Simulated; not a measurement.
# Br4Sc4Se4, r2SCAN: a self-consistent calculation at fixed positions

Program: an electronic-structure code (development build), plane waves with its own PAW datasets. The cell is a known structure type with other elements put in, at an estimated volume. It was generated, and needn't be a real material.

## Input

Lengths are in Å, energies in eV and positions fractional. Keys for the starting density, mixing and convergence are left out.

```yaml
crystal:
  lattice:
    - [6.896923, 0.0, 0.0]
    - [-1.107384, 6.777231, 0.0]
    - [0.0, 0.0, 7.00624]
  atoms:
    - { symbol: Br, position: [0.0847, 0.2872, 0.116] }
    - { symbol: Br, position: [0.9153, 0.2128, 0.616] }
    - { symbol: Br, position: [0.9153, 0.7128, 0.884] }
    - { symbol: Br, position: [0.0847, 0.7872, 0.384] }
    - { symbol: Sc, position: [0.3177, 0.2106, 0.4647] }
    - { symbol: Sc, position: [0.6823, 0.2894, 0.9647] }
    - { symbol: Sc, position: [0.6823, 0.7894, 0.5353] }
    - { symbol: Sc, position: [0.3177, 0.7106, 0.0353] }
    - { symbol: Se, position: [0.5543, 0.0083, 0.2396] }
    - { symbol: Se, position: [0.4457, 0.4917, 0.7396] }
    - { symbol: Se, position: [0.4457, 0.9917, 0.7604] }
    - { symbol: Se, position: [0.5543, 0.5083, 0.2604] }
kpoints:
  mp_grid: { grid: [3, 3, 3], shift: [0.0, 0.5, 0.5] }
magnetization:
  spin_polarized: false
scf:
  occupations: { method: cold, width: 0.1691 }
  lower_state_search: "off"
hamiltonian:
  pseudopotentials: { kind: paw }
  xc: r2scan
basis:
  ecutwfc: 500
```

## Result

- Free energy: -41667.5774 eV per cell, -3472.2981 eV per atom (its zero depends on the PAW datasets)
- Energy extrapolated to zero smearing: -41667.5774 eV per cell
- Valence electrons: 136
- k-points at the start of the run: 10
- Spin: not polarised

Electrons near each atom are the smooth valence density's integral over a sphere (radii in Å: Br 1.40, Sc 1.40, Se 1.40). The spheres may overlap, only waves up to 11 Å⁻¹ are summed, and the values aren't ionic charges.

| Atom | Electrons |
|---|---|
| Br 1 | 6.08 |
| Br 2 | 6.08 |
| Br 3 | 6.08 |
| Br 4 | 6.08 |
| Sc 5 | 9.22 |
| Sc 6 | 9.22 |
| Sc 7 | 9.22 |
| Sc 8 | 9.22 |
| Se 9 | 15.11 |
| Se 10 | 15.11 |
| Se 11 | 15.11 |
| Se 12 | 15.11 |

Long-wave Fourier components of the smooth valence density, as its integral over the cell times exp(-iG·r), in electrons:

| h k l | d, Å | Re | Im |
|---|---|---|---|
| 1 0 0 | 6.807 | -50.6 | 0.00 |
| 1 0 1 | 4.882 | 4.85 | 0.00 |
| 1 0 -1 | 4.882 | -4.85 | 0.00 |
| 0 1 1 | 4.871 | -7.85 | 0.00 |
| 0 1 -1 | 4.871 | -7.85 | 0.00 |
| 1 -1 1 | 4.198 | -22.8 | 0.00 |
| 1 -1 -1 | 4.198 | -22.8 | 0.00 |
| 1 1 1 | 3.760 | 16.5 | 0.00 |
| 1 1 -1 | 3.760 | 16.5 | 0.00 |
| 0 0 2 | 3.503 | -21.0 | 0.00 |
| 2 0 0 | 3.403 | 25.8 | 0.00 |
| 0 2 0 | 3.389 | 10.5 | 0.00 |
| 1 -2 0 | 3.250 | -36.9 | 0.00 |
| 1 0 2 | 3.115 | 33.5 | 0.00 |

This state isn't known to be the ground state.
